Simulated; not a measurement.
# SmP, PBE: a self-consistent calculation at fixed positions

Program: an electronic-structure code (development build), plane waves with its own PAW datasets. The cell is a known structure type with other elements put in, at an estimated volume. It was generated, and needn't be a real material.

## Input

Lengths are in Å, energies in eV and positions fractional. Keys for the starting density, mixing and convergence are left out.

```yaml
crystal:
  lattice:
    - [0.0, 2.835875, 2.835875]
    - [2.835875, 0.0, 2.835875]
    - [2.835875, 2.835875, 0.0]
  atoms:
    - { symbol: Sm, position: [0.0, 0.0, 0.0] }
    - { symbol: P, position: [0.5, 0.5, 0.5] }
kpoints:
  mp_grid: { grid: [6, 6, 6], shift: [0.0, 0.0, 0.0] }
magnetization:
  spin_polarized: false
scf:
  occupations: { method: gaussian, width: 0.0782 }
  lower_state_search: "off"
hamiltonian:
  pseudopotentials: { kind: paw }
  xc: pbe
basis:
  ecutwfc: 420
```

## Result

- Free energy: -8998.2731 eV per cell, -4499.1365 eV per atom (its zero depends on the PAW datasets)
- Energy extrapolated to zero smearing: -8998.2184 eV per cell
- Valence electrons: 21
- k-points at the start of the run: 16
- Spin: not polarised

Electrons near each atom are the smooth valence density's integral over a sphere (radii in Å: Sm 1.40, P 1.39). The spheres may overlap, only waves up to 11 Å⁻¹ are summed, and the values aren't ionic charges.

| Atom | Electrons |
|---|---|
| Sm 1 | 13.74 |
| P 2 | 4.61 |

Long-wave Fourier components of the smooth valence density, as its integral over the cell times exp(-iG·r), in electrons:

| h k l | d, Å | Re | Im |
|---|---|---|---|
| 0 0 1 | 3.275 | 7.17 | 0.00 |
| 0 1 0 | 3.275 | 7.17 | 0.00 |
| 1 0 0 | 3.275 | 7.17 | 0.00 |
| 1 1 1 | 3.275 | 7.17 | 0.00 |
| 0 1 1 | 2.836 | 9.73 | 0.00 |
| 1 0 1 | 2.836 | 9.73 | 0.00 |
| 1 1 0 | 2.836 | 9.73 | 0.00 |
| 0 1 -1 | 2.005 | 5.37 | 0.00 |
| 1 0 -1 | 2.005 | 5.37 | 0.00 |
| 1 1 2 | 2.005 | 5.37 | 0.00 |
| 1 2 1 | 2.005 | 5.37 | 0.00 |
| 1 -1 0 | 2.005 | 5.37 | 0.00 |
| 2 1 1 | 2.005 | 5.37 | 0.00 |
| 0 1 2 | 1.710 | 3.76 | 0.00 |

A later search on this cell and these settings reached a state 11 meV per atom lower, so the state above isn't the ground state.
